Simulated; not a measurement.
# Mn4Ge2O8, r2SCAN: a self-consistent calculation at fixed positions

Program: an electronic-structure code (development build), plane waves with its own PAW datasets. The cell is strained, with displaced atoms. It was generated, and needn't be a real material.

## Input

Lengths are in Å, energies in eV and positions fractional. Keys for the starting density, mixing and convergence are left out.

```yaml
crystal:
  lattice:
    - [5.121272, 0.046083, -0.101132]
    - [0.081219, 9.220747, -0.094516]
    - [-0.056774, -0.030106, 2.985498]
  atoms:
    - { symbol: Mn, position: [0.059604, 0.333334, 0.470313] }
    - { symbol: Mn, position: [0.941229, 0.681654, 0.499385] }
    - { symbol: Mn, position: [0.567544, 0.169838, 0.503647] }
    - { symbol: Mn, position: [0.435272, 0.829993, 0.478362] }
    - { symbol: Ge, position: [0.997524, 0.002007, 0.994688] }
    - { symbol: Ge, position: [0.499515, 0.495732, 0.007874] }
    - { symbol: O, position: [0.225809, 0.051337, 0.488851] }
    - { symbol: O, position: [0.774099, 0.968125, 0.52068] }
    - { symbol: O, position: [0.75098, 0.437524, 0.493002] }
    - { symbol: O, position: [0.253094, 0.557979, 0.466929] }
    - { symbol: O, position: [0.370232, 0.29881, 0.995808] }
    - { symbol: O, position: [0.628827, 0.674305, 0.995615] }
    - { symbol: O, position: [0.885909, 0.184798, 0.035322] }
    - { symbol: O, position: [0.109374, 0.805734, 0.02715] }
kpoints:
  mp_grid: { grid: [4, 2, 6], shift: [0.5, 0.5, 0.0] }
magnetization:
  spin_polarized: false
scf:
  occupations: { method: fermi_dirac }
  lower_state_search: "off"
hamiltonian:
  pseudopotentials: { kind: paw }
  xc: r2scan
basis:
  ecutwfc: 500
```

## Result

- Free energy: -28760.5958 eV per cell, -2054.3283 eV per atom (its zero depends on the PAW datasets)
- Energy extrapolated to zero smearing: -28760.3351 eV per cell
- Valence electrons: 136
- k-points at the start of the run: 24
- Spin: not polarised

Electrons near each atom are the smooth valence density's integral over a sphere (radii in Å: Mn 1.40, Ge 1.40, O 0.95). The spheres may overlap, only waves up to 11 Å⁻¹ are summed, and the values aren't ionic charges.

| Atom | Electrons |
|---|---|
| Mn 1 | 14.69 |
| Mn 2 | 14.61 |
| Mn 3 | 14.43 |
| Mn 4 | 14.21 |
| Ge 5 | 14.62 |
| Ge 6 | 13.94 |
| O 7 | 5.76 |
| O 8 | 5.81 |
| O 9 | 5.77 |
| O 10 | 5.73 |
| O 11 | 5.70 |
| O 12 | 5.76 |
| O 13 | 5.79 |
| O 14 | 5.74 |

Long-wave Fourier components of the smooth valence density, as the integral over the cell of the density times exp(-iG·r), in electrons:

| h k l | d, Å | Re | Im |
|---|---|---|---|
| 0 1 0 | 9.218 | 0.99 | -0.98 |
| 1 0 0 | 5.118 | 2.84 | 0.39 |
| 0 2 0 | 4.609 | -3.21 | -0.98 |
| 1 1 0 | 4.508 | 9.70 | 1.39 |
| 1 -1 0 | 4.442 | 7.11 | -0.26 |
| 1 2 0 | 3.455 | 11.4 | 1.56 |
| 1 -2 0 | 3.396 | -12.4 | 0.13 |
| 0 3 0 | 3.073 | 2.00 | -4.11 |
| 0 0 1 | 2.983 | -22.1 | -5.66 |
| 0 1 -1 | 2.855 | -0.71 | -2.11 |
| 0 1 1 | 2.822 | -1.33 | 1.32 |
| 1 3 0 | 2.655 | 45.1 | -2.73 |
| 1 0 -1 | 2.622 | 1.57 | 1.18 |
| 1 -3 0 | 2.615 | 40.2 | 5.60 |

This state isn't known to be the ground state. Spin polarisation was switched off, and a magnetic state may lie much lower.
